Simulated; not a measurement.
# Al2HgS4, PBE: a self-consistent calculation at fixed positions

Program: an electronic-structure code (development build), plane waves with its own PAW datasets. The cell matches entry 1537365 of the Crystallography Open Database, at 1.022 times its volume per atom.

## Input

Lengths are in Å, energies in eV and positions fractional. Keys for the starting density, mixing and convergence are left out.

```yaml
crystal:
  lattice:
    - [0.0, 5.527885, 0.0]
    - [5.527885, 0.0, 0.0]
    - [2.763942, 2.763942, -5.167283]
  atoms:
    - { symbol: Al, position: [0.5, 0.5, 0.0] }
    - { symbol: Hg, position: [0.0, 0.0, 0.0] }
    - { symbol: Al, position: [0.75, 0.25, 0.5] }
    - { symbol: S, position: [0.397, 0.417, 0.726] }
    - { symbol: S, position: [0.583, 0.123, 0.274] }
    - { symbol: S, position: [0.877, 0.857, 0.726] }
    - { symbol: S, position: [0.143, 0.603, 0.274] }
kpoints:
  mp_grid: { grid: [4, 4, 4], shift: [0.0, 0.0, 0.5] }
magnetization:
  spin_polarized: false
scf:
  occupations: { method: fermi_dirac }
  lower_state_search: "off"
hamiltonian:
  pseudopotentials: { kind: paw }
  xc: pbe
basis:
  ecutwfc: 420
```

## Result

- Free energy: -18502.3538 eV per cell, -2643.1934 eV per atom (its zero depends on the PAW datasets)
- Energy extrapolated to zero smearing: -18502.3538 eV per cell
- Valence electrons: 50
- k-points at the start of the run: 12
- Spin: not polarised

Electrons near each atom are the smooth valence density's integral over a sphere (radii in Å: Al 1.40, Hg 1.40, S 1.32). The spheres may overlap, only waves up to 11 Å⁻¹ are summed, and the values aren't ionic charges.

| Atom | Electrons |
|---|---|
| Al 1 | 2.40 |
| Hg 2 | 18.62 |
| Al 3 | 2.20 |
| S 4 | 5.39 |
| S 5 | 5.39 |
| S 6 | 5.39 |
| S 7 | 5.39 |

Long-wave Fourier components of the smooth valence density, as its integral over the cell times exp(-iG·r), in electrons:

| h k l | d, Å | Re | Im |
|---|---|---|---|
| 0 0 1 | 5.167 | 14.0 | 0.00 |
| 0 1 0 | 4.874 | 13.5 | -0.60 |
| 0 1 1 | 4.874 | 13.5 | 0.60 |
| 1 0 0 | 4.874 | 13.5 | 0.60 |
| 1 0 1 | 4.874 | 13.5 | -0.60 |
| 1 -1 0 | 3.909 | 15.0 | 0.00 |
| 1 1 1 | 3.909 | 15.0 | 0.00 |
| 1 1 0 | 3.117 | 13.9 | 11.0 |
| 1 1 2 | 3.117 | 13.9 | -11.0 |
| 1 -1 1 | 3.117 | 13.9 | 11.0 |
| 1 -1 -1 | 3.117 | 13.9 | -11.0 |
| 0 1 2 | 2.924 | 12.9 | -0.60 |
| 0 1 -1 | 2.924 | 12.9 | 0.60 |
| 1 0 2 | 2.924 | 12.9 | 0.60 |

This state isn't known to be the ground state.
